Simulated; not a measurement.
# Cs2Cu4Br6, PBE: a self-consistent calculation at fixed positions

Program: an electronic-structure code (development build), plane waves with its own PAW datasets. The cell is strained, with displaced atoms. It was generated, and needn't be a real material.

## Input

Lengths are in Å, energies in eV and positions fractional. Keys for the starting density, mixing and convergence are left out.

```yaml
crystal:
  lattice:
    - [4.973448, 6.129828, -0.048449]
    - [5.013457, -6.161812, 0.119789]
    - [-0.042013, 0.079204, -5.667651]
  atoms:
    - { symbol: Cs, position: [0.66932, 0.323418, 0.756188] }
    - { symbol: Cs, position: [0.322361, 0.676263, 0.263802] }
    - { symbol: Cu, position: [0.862114, 0.849276, 0.994338] }
    - { symbol: Cu, position: [0.170158, 0.155458, 0.506397] }
    - { symbol: Cu, position: [0.158331, 0.148565, 0.002895] }
    - { symbol: Cu, position: [0.859817, 0.846434, 0.494641] }
    - { symbol: Br, position: [0.122979, 0.878788, 0.742263] }
    - { symbol: Br, position: [0.884483, 0.119028, 0.247676] }
    - { symbol: Br, position: [0.602415, 0.837136, 0.745173] }
    - { symbol: Br, position: [0.405349, 0.159872, 0.249516] }
    - { symbol: Br, position: [0.827809, 0.592989, 0.242795] }
    - { symbol: Br, position: [0.160532, 0.399197, 0.755001] }
kpoints:
  mp_grid: { grid: [3, 3, 3], shift: [0.5, 0.0, 0.0] }
magnetization:
  spin_polarized: false
scf:
  occupations: { method: fermi_dirac }
  lower_state_search: "off"
hamiltonian:
  pseudopotentials: { kind: paw }
  xc: pbe
basis:
  ecutwfc: 420
```

## Result

- Free energy: -54550.7252 eV per cell, -4545.8938 eV per atom (its zero depends on the PAW datasets)
- Energy extrapolated to zero smearing: -54550.7251 eV per cell
- Valence electrons: 136
- k-points at the start of the run: 14
- Spin: not polarised

Electrons near each atom are the smooth valence density's integral over a sphere (radii in Å: Cs 1.40, Cu 1.40, Br 1.40). The spheres may overlap, only waves up to 11 Å⁻¹ are summed, and the values aren't ionic charges.

| Atom | Electrons |
|---|---|
| Cs 1 | 6.68 |
| Cs 2 | 6.69 |
| Cu 3 | 18.47 |
| Cu 4 | 18.54 |
| Cu 5 | 18.49 |
| Cu 6 | 18.50 |
| Br 7 | 6.21 |
| Br 8 | 6.18 |
| Br 9 | 6.16 |
| Br 10 | 6.17 |
| Br 11 | 6.15 |
| Br 12 | 6.17 |

Long-wave Fourier components of the smooth valence density, as its integral over the cell times exp(-iG·r), in electrons:

| h k l | d, Å | Re | Im |
|---|---|---|---|
| 0 1 0 | 7.773 | 40.6 | -0.10 |
| 1 0 0 | 7.726 | 40.2 | -3.18 |
| 1 -1 0 | 6.144 | 65.0 | -5.81 |
| 0 0 1 | 5.666 | -0.20 | 0.43 |
| 1 1 0 | 4.993 | -19.7 | 1.53 |
| 0 1 -1 | 4.642 | -0.16 | -0.93 |
| 1 0 1 | 4.582 | 1.66 | 1.43 |
| 1 0 -1 | 4.556 | 1.41 | 1.07 |
| 0 1 1 | 4.517 | 1.05 | -0.45 |
| 1 -1 1 | 4.223 | -0.89 | 0.64 |
| 1 -1 -1 | 4.109 | 1.32 | -0.36 |
| 0 2 0 | 3.886 | -27.1 | 0.07 |
| 2 0 0 | 3.863 | -26.6 | 2.67 |
| 1 -2 0 | 3.798 | 42.0 | -2.75 |

This state isn't known to be the ground state.
